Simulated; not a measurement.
# PbTiO3, a composed functional: a self-consistent calculation at fixed positions

Program: an electronic-structure code (development build), plane waves with its own PAW datasets. The cell is strained, with displaced atoms. It was generated, and needn't be a real material.

## Input

Lengths are in Å, energies in eV and positions fractional. Keys for the starting density, mixing and convergence are left out.

```yaml
crystal:
  lattice:
    - [3.846218, -0.104472, -0.059783]
    - [-0.104472, 3.899143, 0.04565]
    - [-0.063403, 0.048414, 4.366951]
  atoms:
    - { symbol: Pb, position: [0.974759, 0.989561, 0.997305] }
    - { symbol: Ti, position: [0.498164, 0.5183, 0.550701] }
    - { symbol: O, position: [0.524553, 0.488255, 0.095021] }
    - { symbol: O, position: [0.507846, 0.004184, 0.616558] }
    - { symbol: O, position: [0.003846, 0.496421, 0.613065] }
kpoints:
  mp_grid: { grid: [3, 3, 3], shift: [0, 0, 0] }
magnetization:
  spin_polarized: false
scf:
  occupations: { method: fermi_dirac, width: 0.1131 }
hamiltonian:
  pseudopotentials: { kind: paw }
  xc:
    exchange: pbe
    correlation: pbe
    exx: { coeff: 0.498, omega: 0.111 }
basis:
  ecutwfc: 420
```

## Result

The hybrid ran on the mesh above. Its free energy and density were then corrected to a 5×5×4 mesh, by adding the change that a PBE run showed between the two meshes.

- Free energy: -16117.3388 eV per cell, -3223.4678 eV per atom (its zero depends on the PAW datasets)
- Valence electrons: 44
- k-points at the start of the run: 14
- Spin: not polarised

Electrons near each atom are the smooth valence density's integral over a sphere (radii in Å: Pb 1.40, Ti 1.40, O 0.95). The spheres may overlap, only waves up to 11 Å⁻¹ are summed, and the values aren't ionic charges.

| Atom | Electrons |
|---|---|
| Pb 1 | 11.77 |
| Ti 2 | 11.46 |
| O 3 | 5.69 |
| O 4 | 5.79 |
| O 5 | 5.80 |

Long-wave Fourier components of the smooth valence density, as the integral over the cell of the density times exp(-iG·r), in electrons:

| h k l | d, Å | Re | Im |
|---|---|---|---|
| 0 0 1 | 4.365 | -2.05 | 6.92 |
| 0 1 0 | 3.894 | -4.19 | 0.93 |
| 1 0 0 | 3.841 | -4.27 | 2.24 |
| 0 1 1 | 2.937 | 9.81 | 0.18 |
| 1 0 -1 | 2.926 | 9.62 | 1.29 |
| 0 1 -1 | 2.875 | 10.2 | -0.94 |
| 1 0 1 | 2.843 | 10.0 | 2.00 |
| 1 -1 0 | 2.811 | 9.01 | 0.79 |
| 1 1 0 | 2.664 | 8.50 | 0.75 |
| 1 -1 -1 | 2.404 | 10.1 | 4.21 |
| 1 -1 1 | 2.324 | 7.86 | -6.16 |
| 1 1 -1 | 2.280 | 8.64 | 6.30 |
| 1 1 1 | 2.269 | 8.18 | -3.74 |
| 0 0 2 | 2.182 | 11.3 | -13.0 |

This state isn't known to be the ground state.
